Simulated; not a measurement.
# Ce4Pd4Pb2, a composed functional: a self-consistent calculation at fixed positions

Program: an electronic-structure code (development build), plane waves with its own PAW datasets. The cell is strained, with displaced atoms. It was generated, and needn't be a real material.

## Input

Lengths are in Å, energies in eV and positions fractional. Keys for the starting density, mixing and convergence are left out.

```yaml
crystal:
  lattice:
    - [7.763888, -0.009762, -0.017985]
    - [-0.009762, 7.714101, -0.032069]
    - [-0.00879, -0.015674, 3.767712]
  atoms:
    - { symbol: Ce, position: [0.179289, 0.683324, 0.493929] }
    - { symbol: Ce, position: [0.328984, 0.179973, 0.499459] }
    - { symbol: Ce, position: [0.821862, 0.320712, 0.49393] }
    - { symbol: Ce, position: [0.676994, 0.825079, 0.514198] }
    - { symbol: Pd, position: [0.369387, 0.871507, 0.999015] }
    - { symbol: Pd, position: [0.129532, 0.37846, 0.98765] }
    - { symbol: Pd, position: [0.621091, 0.126933, 0.982943] }
    - { symbol: Pd, position: [0.878688, 0.62475, 0.006207] }
    - { symbol: Pb, position: [0.005577, 0.000229, 0.000289] }
    - { symbol: Pb, position: [0.503423, 0.493613, 0.995398] }
kpoints:
  mp_grid: { grid: [3, 3, 5], shift: [0.0, 0.5, 0.0] }
magnetization:
  spin_polarized: false
scf:
  occupations: { method: fermi_dirac }
  lower_state_search: "off"
hamiltonian:
  pseudopotentials: { kind: paw }
  xc:
    exchange: { pbe: { weight: 1.0, kappa: 1.143, mu: 0.2685 } }
    correlation: lyp
basis:
  ecutwfc: 420
```

## Result

- Free energy: -78537.9249 eV per cell, -7853.7925 eV per atom (its zero depends on the PAW datasets)
- Energy extrapolated to zero smearing: -78537.5462 eV per cell
- Valence electrons: 148
- k-points at the start of the run: 23
- Spin: not polarised

Electrons near each atom are the smooth valence density's integral over a sphere (radii in Å: Ce 1.40, Pd 1.40, Pb 1.40). The spheres may overlap, only waves up to 11 Å⁻¹ are summed, and the values aren't ionic charges.

| Atom | Electrons |
|---|---|
| Ce 1 | 9.47 |
| Ce 2 | 9.46 |
| Ce 3 | 9.45 |
| Ce 4 | 9.44 |
| Pd 5 | 17.50 |
| Pd 6 | 17.46 |
| Pd 7 | 17.50 |
| Pd 8 | 17.46 |
| Pb 9 | 12.21 |
| Pb 10 | 12.21 |

Long-wave Fourier components of the smooth valence density, as its integral over the cell times exp(-iG·r), in electrons:

| h k l | d, Å | Re | Im |
|---|---|---|---|
| 1 0 0 | 7.764 | -0.47 | -1.35 |
| 0 1 0 | 7.714 | -0.23 | -0.20 |
| 1 -1 0 | 5.479 | -16.0 | -2.06 |
| 1 1 0 | 5.465 | -14.3 | 1.38 |
| 2 0 0 | 3.882 | 2.65 | -0.74 |
| 0 2 0 | 3.857 | 2.04 | 1.17 |
| 0 0 1 | 3.768 | 47.5 | 2.39 |
| 2 -1 0 | 3.471 | 20.2 | 0.60 |
| 2 1 0 | 3.464 | -20.2 | -1.21 |
| 1 -2 0 | 3.458 | -19.8 | 0.61 |
| 1 2 0 | 3.451 | 22.0 | -0.36 |
| 0 1 -1 | 3.397 | -2.29 | -0.75 |
| 1 0 -1 | 3.396 | 0.66 | 0.18 |
| 1 0 1 | 3.383 | 0.08 | -2.58 |

This state isn't known to be the ground state.
